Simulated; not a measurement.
# ScSrO3, r2SCAN: a self-consistent calculation at fixed positions

Program: an electronic-structure code (development build), plane waves with its own PAW datasets. The cell is a known structure type with other elements put in, at an estimated volume, with no exact symmetry. It was generated, and needn't be a real material.

## Input

Lengths are in Å, energies in eV and positions fractional. Keys for the starting density, mixing and convergence are left out.

```yaml
crystal:
  lattice:
    - [4.16690265, -0.0025009, -0.01476435]
    - [-0.0025009, 4.20046393, -0.00959582]
    - [-0.01476435, -0.00959582, 4.22127864]
  atoms:
    - { symbol: Sc, position: [0.021598, 0.972989, 0.013468] }
    - { symbol: Sr, position: [0.479884, 0.494382, 0.524236] }
    - { symbol: O, position: [0.486844, 0.990114, 0.99587] }
    - { symbol: O, position: [0.007199, 0.492413, 0.011215] }
    - { symbol: O, position: [0.982236, 0.994859, 0.504322] }
kpoints:
  mp_grid: { grid: [4, 4, 4], shift: [0.0, 0.5, 0.5] }
magnetization:
  spin_polarized: false
scf:
  occupations: { method: fermi_dirac }
  lower_state_search: "off"
hamiltonian:
  pseudopotentials: { kind: paw }
  xc: r2scan
basis:
  ecutwfc: 500
```

## Result

- Free energy: -7408.3695 eV per cell, -1481.6739 eV per atom (its zero depends on the PAW datasets)
- Energy extrapolated to zero smearing: -7408.2998 eV per cell
- Valence electrons: 39
- k-points at the start of the run: 32
- Spin: not polarised

Electrons near each atom are the smooth valence density's integral over a sphere (radii in Å: Sc 1.40, Sr 1.40, O 0.95). The spheres may overlap, only waves up to 11 Å⁻¹ are summed, and the values aren't ionic charges.

| Atom | Electrons |
|---|---|
| Sc 1 | 10.19 |
| Sr 2 | 7.92 |
| O 3 | 5.64 |
| O 4 | 5.62 |
| O 5 | 5.61 |

Long-wave Fourier components of the smooth valence density, as its integral over the cell times exp(-iG·r), in electrons:

| h k l | d, Å | Re | Im |
|---|---|---|---|
| 0 0 1 | 4.221 | 6.94 | 0.21 |
| 0 1 0 | 4.200 | 6.78 | 1.36 |
| 1 0 0 | 4.167 | 6.84 | -1.95 |
| 0 1 -1 | 2.984 | 6.09 | 1.80 |
| 1 0 -1 | 2.976 | 6.18 | 0.17 |
| 0 1 1 | 2.971 | 6.23 | 0.48 |
| 1 -1 0 | 2.960 | 5.96 | -0.79 |
| 1 1 0 | 2.956 | 6.20 | 0.93 |
| 1 0 1 | 2.955 | 6.12 | -2.88 |
| 1 1 -1 | 2.431 | -9.50 | -1.83 |
| 1 -1 -1 | 2.426 | -9.70 | -2.27 |
| 1 -1 1 | 2.421 | -10.0 | -1.53 |
| 1 1 1 | 2.412 | -9.54 | -1.13 |
| 0 0 2 | 2.111 | 16.5 | -1.98 |

This state isn't known to be the ground state.
